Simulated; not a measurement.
# Ni4Si2O8, PBE +U: a self-consistent calculation at fixed positions

Program: an electronic-structure code (development build), plane waves with its own PAW datasets. The cell matches entry 9005819 of the Crystallography Open Database, at 1.041 times its volume per atom.

## Input

Lengths are in Å, energies in eV and positions fractional. Keys for the starting density, mixing and convergence are left out.

```yaml
crystal:
  lattice:
    - [0.0, 4.0917638, 4.0917638]
    - [4.0917638, 0.0, 4.0917638]
    - [4.0917638, 4.0917638, 0.0]
  atoms:
    - { symbol: Ni, position: [0.625, 0.625, 0.625] }
    - { symbol: Ni, position: [0.125, 0.625, 0.625] }
    - { symbol: Ni, position: [0.625, 0.625, 0.125] }
    - { symbol: Ni, position: [0.625, 0.125, 0.625] }
    - { symbol: Si, position: [0.0, 0.0, 0.0] }
    - { symbol: Si, position: [0.25, 0.25, 0.25] }
    - { symbol: O, position: [0.3687, 0.3687, 0.3687] }
    - { symbol: O, position: [0.3561, 0.8813, 0.8813] }
    - { symbol: O, position: [0.3687, 0.3687, 0.8939] }
    - { symbol: O, position: [0.8813, 0.3561, 0.8813] }
    - { symbol: O, position: [0.8939, 0.3687, 0.3687] }
    - { symbol: O, position: [0.8813, 0.8813, 0.8813] }
    - { symbol: O, position: [0.3687, 0.8939, 0.3687] }
    - { symbol: O, position: [0.8813, 0.8813, 0.3561] }
kpoints:
  mp_grid: { grid: [4, 4, 4], shift: [0.0, 0.0, 0.0] }
magnetization:
  spin_polarized: true
scf:
  occupations: { method: fermi_dirac }
hamiltonian:
  pseudopotentials: { kind: paw }
  xc: pbe
  hubbard:
    projectors: all-electron-ortho-atomic
    sites: [{ species: Ni, l: d, u_eff: 6.04 }]
basis:
  ecutwfc: 420
```

## Result

- Free energy: -29167.2979 eV per cell, -2083.3784 eV per atom (its zero depends on the PAW datasets)
- Energy extrapolated to zero smearing: -29167.2979 eV per cell
- Valence electrons: 128
- k-points at the start of the run: 8
- Spin: collinear
- Total spin moment of the cell: about 8.0 μB

Electrons near each atom are the smooth valence density's integral over a sphere (radii in Å: Ni 1.38, Si 1.40, O 0.95). The spheres may overlap, only waves up to 11 Å⁻¹ are summed, and the values aren't ionic charges. The spin moments are the program's own, from other spheres that don't overlap.

| Atom | Electrons | Spin moment, μB |
|---|---|---|
| Ni 1 | 17.51 | 1.71 |
| Ni 2 | 17.51 | 1.71 |
| Ni 3 | 17.51 | 1.71 |
| Ni 4 | 17.51 | 1.71 |
| Si 5 | 6.32 | 0.01 |
| Si 6 | 6.32 | 0.01 |
| O 7 | 5.81 | 0.09 |
| O 8 | 5.81 | 0.09 |
| O 9 | 5.81 | 0.09 |
| O 10 | 5.81 | 0.09 |
| O 11 | 5.81 | 0.09 |
| O 12 | 5.81 | 0.09 |
| O 13 | 5.81 | 0.09 |
| O 14 | 5.81 | 0.09 |

Long-wave Fourier components of the smooth valence density, as its integral over the cell times exp(-iG·r), in electrons:

| h k l | d, Å | Re | Im |
|---|---|---|---|
| 0 0 1 | 4.725 | -18.2 | 18.2 |
| 0 1 0 | 4.725 | -18.2 | 18.2 |
| 1 0 0 | 4.725 | -18.2 | 18.2 |
| 1 1 1 | 4.725 | -18.2 | -18.2 |
| 0 1 -1 | 2.893 | 1.72 | 0.00 |
| 1 0 -1 | 2.893 | 1.72 | 0.00 |
| 1 1 2 | 2.893 | 1.72 | 0.00 |
| 1 -1 0 | 2.893 | 1.72 | 0.00 |
| 1 2 1 | 2.893 | 1.72 | 0.00 |
| 2 1 1 | 2.893 | 1.72 | 0.00 |
| 0 1 2 | 2.467 | 18.1 | 18.1 |
| 0 2 1 | 2.467 | 18.1 | 18.1 |
| 1 0 2 | 2.467 | 18.1 | 18.1 |
| 1 1 -1 | 2.467 | 18.1 | -18.1 |

This state isn't known to be the ground state.
